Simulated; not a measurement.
# F6AgGe, r2SCAN: a self-consistent calculation at fixed positions

Program: an electronic-structure code (development build), plane waves with its own PAW datasets. The cell is a known structure type with other elements put in, at an estimated volume, with no exact symmetry. It was generated, and needn't be a real material.

## Input

Lengths are in Å, energies in eV and positions fractional. Keys for the starting density, mixing and convergence are left out.

```yaml
crystal:
  lattice:
    - [5.00416074, 0.07113012, -0.10993261]
    - [-2.36900088, 4.37362436, 0.11860464]
    - [-0.07522826, -2.55835828, 4.88186372]
  atoms:
    - { symbol: F, position: [0.273454, 0.87862, 0.770294] }
    - { symbol: F, position: [0.741054, 0.09922, 0.221721] }
    - { symbol: F, position: [0.555828, 0.420571, 0.734414] }
    - { symbol: F, position: [0.400519, 0.533167, 0.225214] }
    - { symbol: F, position: [0.845384, 0.117477, 0.716126] }
    - { symbol: F, position: [0.154889, 0.895283, 0.285399] }
    - { symbol: Ag, position: [0.998093, 0.993129, 0.013479] }
    - { symbol: Ge, position: [0.448793, 0.018723, 0.520073] }
kpoints:
  mp_grid: { grid: [4, 5, 4], shift: [0.5, 0.0, 0.5] }
magnetization:
  spin_polarized: false
scf:
  occupations: { method: gaussian, width: 0.0281 }
  lower_state_search: "off"
hamiltonian:
  pseudopotentials: { kind: paw }
  xc: r2scan
basis:
  ecutwfc: 500
```

## Result

- Free energy: -16761.9273 eV per cell, -2095.2409 eV per atom (its zero depends on the PAW datasets)
- Energy extrapolated to zero smearing: -16761.9259 eV per cell
- Valence electrons: 75
- k-points at the start of the run: 40
- Spin: not polarised

Electrons near each atom are the smooth valence density's integral over a sphere (radii in Å: F 0.96, Ag 1.40, Ge 1.40). The spheres may overlap, only waves up to 11 Å⁻¹ are summed, and the values aren't ionic charges.

| Atom | Electrons |
|---|---|
| F 1 | 6.75 |
| F 2 | 6.73 |
| F 3 | 6.81 |
| F 4 | 6.66 |
| F 5 | 6.69 |
| F 6 | 6.92 |
| Ag 7 | 18.26 |
| Ge 8 | 14.84 |

Long-wave Fourier components of the smooth valence density, as its integral over the cell times exp(-iG·r), in electrons:

| h k l | d, Å | Re | Im |
|---|---|---|---|
| 0 0 1 | 4.917 | 4.02 | 0.17 |
| 1 0 0 | 4.277 | -0.53 | -4.66 |
| 1 -1 0 | 4.165 | 3.42 | -3.97 |
| 0 1 -1 | 4.104 | -1.23 | 2.36 |
| 0 1 0 | 3.935 | 32.2 | -2.04 |
| 1 0 -1 | 3.755 | 25.1 | 6.72 |
| 1 -1 1 | 3.592 | 28.2 | 1.54 |
| 1 -1 -1 | 2.881 | 14.2 | 8.33 |
| 1 0 1 | 2.873 | 16.3 | -0.61 |
| 0 1 -2 | 2.703 | 19.7 | 2.66 |
| 1 1 -1 | 2.577 | 11.5 | 4.23 |
| 0 1 1 | 2.561 | 5.28 | 1.81 |
| 2 -1 0 | 2.500 | 0.14 | 6.03 |
| 1 -2 1 | 2.476 | 3.47 | 1.81 |

This state isn't known to be the ground state.
